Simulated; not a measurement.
# Yb6Zn4, a composed functional +U: a self-consistent calculation at fixed positions

Program: an electronic-structure code (development build), plane waves with its own PAW datasets. The cell is a known structure type with other elements put in, then strained and with its atoms displaced. It was generated, and needn't be a real material.

## Input

Lengths are in Å, energies in eV and positions fractional. Keys for the starting density, mixing and convergence are left out.

```yaml
crystal:
  lattice:
    - [7.946344, 0.016017, -0.006295]
    - [0.016017, 7.970091, -0.029283]
    - [-0.003231, -0.015028, 4.126056]
  atoms:
    - { symbol: Yb, position: [0.180603, 0.673474, 0.483515] }
    - { symbol: Yb, position: [0.3089, 0.186449, 0.495658] }
    - { symbol: Yb, position: [0.824207, 0.320066, 0.508023] }
    - { symbol: Yb, position: [0.668267, 0.815182, 0.501952] }
    - { symbol: Zn, position: [0.400727, 0.897581, 0.989875] }
    - { symbol: Zn, position: [0.11509, 0.39574, 0.983553] }
    - { symbol: Zn, position: [0.609138, 0.116177, 0.001201] }
    - { symbol: Zn, position: [0.889615, 0.603115, 0.994781] }
    - { symbol: Yb, position: [0.988068, 0.993534, 0.996929] }
    - { symbol: Yb, position: [0.512736, 0.502439, 0.982947] }
kpoints:
  mp_grid: { grid: [3, 3, 4], shift: [0.0, 0.0, 0.5] }
magnetization:
  spin_polarized: false
scf:
  occupations: { method: fermi_dirac }
hamiltonian:
  pseudopotentials: { kind: paw }
  xc: { exchange: { pbe: 0.56, b88: 0.44 }, correlation: pbesol }
  hubbard:
    projectors: all-electron-ortho-atomic
    sites: [{ species: Zn, l: d, u_eff: 9.4 }]
basis:
  ecutwfc: 420
```

## Result

- Free energy: -96258.4064 eV per cell, -9625.8406 eV per atom (its zero depends on the PAW datasets)
- Energy extrapolated to zero smearing: -96258.1227 eV per cell
- Valence electrons: 192
- k-points at the start of the run: 18
- Spin: not polarised

Electrons near each atom are the smooth valence density's integral over a sphere (radii in Å: Yb 1.40, Zn 1.40). The spheres may overlap, only waves up to 11 Å⁻¹ are summed, and the values aren't ionic charges.

| Atom | Electrons |
|---|---|
| Yb 1 | 22.03 |
| Yb 2 | 22.03 |
| Yb 3 | 22.05 |
| Yb 4 | 22.05 |
| Zn 5 | 11.28 |
| Zn 6 | 11.31 |
| Zn 7 | 11.30 |
| Zn 8 | 11.31 |
| Yb 9 | 22.03 |
| Yb 10 | 22.06 |

Eigenvalues of the Hubbard occupation matrices (for one spin):

- Zn 5 3d: 1.00 1.00 1.00 1.00 1.00
- Zn 6 3d: 1.00 1.00 1.00 1.00 1.00
- Zn 7 3d: 1.00 1.00 1.00 1.00 1.00
- Zn 8 3d: 1.00 1.00 1.00 1.00 1.00

Long-wave Fourier components of the smooth valence density, as its integral over the cell times exp(-iG·r), in electrons:

| h k l | d, Å | Re | Im |
|---|---|---|---|
| 0 1 0 | 7.970 | -2.82 | -0.06 |
| 1 0 0 | 7.946 | -0.33 | 2.12 |
| 1 1 0 | 5.638 | -0.59 | -1.66 |
| 1 -1 0 | 5.616 | 1.90 | 2.83 |
| 0 0 1 | 4.126 | 0.99 | 3.01 |
| 0 2 0 | 3.985 | -2.40 | 0.00 |
| 2 0 0 | 3.973 | -1.94 | -3.31 |
| 0 1 -1 | 3.675 | -0.30 | 2.62 |
| 1 0 -1 | 3.664 | 1.67 | 5.77 |
| 1 0 1 | 3.659 | -3.38 | 3.03 |
| 0 1 1 | 3.653 | 3.28 | -1.00 |
| 1 2 0 | 3.568 | -24.8 | 2.00 |
| 2 1 0 | 3.562 | 30.6 | 9.66 |
| 1 -2 0 | 3.556 | 28.5 | 2.07 |

This state isn't known to be the ground state.
